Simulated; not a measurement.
# As2F6, PBEsol: a self-consistent calculation at fixed positions

Program: an electronic-structure code (development build), plane waves with its own PAW datasets. The cell is a known structure type with other elements put in, at an estimated volume. It was generated, and needn't be a real material.

## Input

Lengths are in Å, energies in eV and positions fractional. Keys for the starting density, mixing and convergence are left out.

```yaml
crystal:
  lattice:
    - [5.220216, 0.0, 0.0]
    - [-2.610108, 4.520841, 0.0]
    - [-2.610108, 1.506947, 4.681346]
  atoms:
    - { symbol: As, position: [0.0, 0.0, 0.0] }
    - { symbol: As, position: [0.5, 0.5, 0.5] }
    - { symbol: F, position: [0.8523, 0.3523, 0.75] }
    - { symbol: F, position: [0.6477, 0.75, 0.75] }
    - { symbol: F, position: [0.25, 0.1477, 0.75] }
    - { symbol: F, position: [0.1477, 0.6477, 0.25] }
    - { symbol: F, position: [0.3523, 0.25, 0.25] }
    - { symbol: F, position: [0.75, 0.8523, 0.25] }
kpoints:
  mp_grid: { grid: [4, 4, 4], shift: [0.0, 0.0, 0.0] }
magnetization:
  spin_polarized: false
scf:
  occupations: { method: fermi_dirac }
  lower_state_search: "off"
hamiltonian:
  pseudopotentials: { kind: paw }
  xc: pbesol
basis:
  ecutwfc: 420
```

## Result

- Free energy: -14427.0363 eV per cell, -1803.3795 eV per atom (its zero depends on the PAW datasets)
- Energy extrapolated to zero smearing: -14427.0363 eV per cell
- Valence electrons: 72
- k-points at the start of the run: 13
- Spin: not polarised

Electrons near each atom are the smooth valence density's integral over a sphere (radii in Å: As 1.40, F 0.96). The spheres may overlap, only waves up to 11 Å⁻¹ are summed, and the values aren't ionic charges.

| Atom | Electrons |
|---|---|
| As 1 | 14.40 |
| As 2 | 14.40 |
| F 3 | 6.73 |
| F 4 | 6.73 |
| F 5 | 6.73 |
| F 6 | 6.73 |
| F 7 | 6.73 |
| F 8 | 6.73 |

Long-wave Fourier components of the smooth valence density, as its integral over the cell times exp(-iG·r), in electrons:

| h k l | d, Å | Re | Im |
|---|---|---|---|
| 0 1 1 | 3.801 | 29.4 | 0.00 |
| 1 0 -1 | 3.801 | 29.4 | 0.00 |
| 1 -1 0 | 3.801 | 29.4 | 0.00 |
| 1 -1 -2 | 2.773 | 12.4 | 0.00 |
| 0 1 -1 | 2.773 | 12.4 | 0.00 |
| 1 0 1 | 2.773 | 12.4 | 0.00 |
| 1 1 0 | 2.610 | 4.77 | 0.00 |
| 1 -2 -1 | 2.610 | 4.77 | 0.00 |
| 2 -1 -1 | 2.610 | 4.77 | 0.00 |
| 0 0 2 | 2.341 | -11.1 | 0.00 |
| 1 1 1 | 2.280 | 19.5 | 0.00 |
| 1 1 -1 | 2.280 | -19.5 | 0.00 |
| 1 -2 0 | 2.280 | 19.5 | 0.00 |
| 1 -2 -2 | 2.280 | -19.5 | 0.00 |

This state isn't known to be the ground state.
